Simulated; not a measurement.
# CdAu, r2SCAN: a self-consistent calculation at fixed positions

Program: an electronic-structure code (development build), plane waves with its own PAW datasets. The cell is a known structure type with other elements put in, at an estimated volume. It was generated, and needn't be a real material.

## Input

Lengths are in Å, energies in eV and positions fractional. Keys for the starting density, mixing and convergence are left out.

```yaml
crystal:
  lattice:
    - [3.182072, 0.0, 0.0]
    - [0.0, 3.182072, 0.0]
    - [0.0, 0.0, 3.816258]
  atoms:
    - { symbol: Cd, position: [0.0, 0.0, 0.0] }
    - { symbol: Au, position: [0.5, 0.5, 0.5] }
kpoints:
  mp_grid: { grid: [6, 6, 5], shift: [0.0, 0.0, 0.0] }
magnetization:
  spin_polarized: false
scf:
  occupations: { method: fermi_dirac }
  lower_state_search: "off"
hamiltonian:
  pseudopotentials: { kind: paw }
  xc: r2scan
basis:
  ecutwfc: 500
```

## Result

- Free energy: -21432.1011 eV per cell, -10716.0506 eV per atom (its zero depends on the PAW datasets)
- Energy extrapolated to zero smearing: -21432.0913 eV per cell
- Valence electrons: 39
- k-points at the start of the run: 30
- Spin: not polarised

Electrons near each atom are the smooth valence density's integral over a sphere (radii in Å: Cd 1.40, Au 1.40). The spheres may overlap, only waves up to 11 Å⁻¹ are summed, and the values aren't ionic charges.

| Atom | Electrons |
|---|---|
| Cd 1 | 18.73 |
| Au 2 | 17.83 |

Long-wave Fourier components of the smooth valence density, as the integral over the cell of the density times exp(-iG·r), in electrons:

| h k l | d, Å | Re | Im |
|---|---|---|---|
| 0 0 1 | 3.816 | 1.40 | 0.00 |
| 0 1 0 | 3.182 | 1.63 | 0.00 |
| 1 0 0 | 3.182 | 1.63 | 0.00 |
| 0 1 1 | 2.444 | 20.9 | 0.00 |
| 0 1 -1 | 2.444 | 20.9 | 0.00 |
| 1 0 1 | 2.444 | 20.9 | 0.00 |
| 1 0 -1 | 2.444 | 20.9 | 0.00 |
| 1 1 0 | 2.250 | 19.0 | 0.00 |
| 1 -1 0 | 2.250 | 19.0 | 0.00 |
| 1 1 1 | 1.938 | 2.23 | 0.00 |
| 1 1 -1 | 1.938 | 2.23 | 0.00 |
| 1 -1 1 | 1.938 | 2.23 | 0.00 |
| 1 -1 -1 | 1.938 | 2.23 | 0.00 |
| 0 0 2 | 1.908 | 15.2 | 0.00 |

This state isn't known to be the ground state.
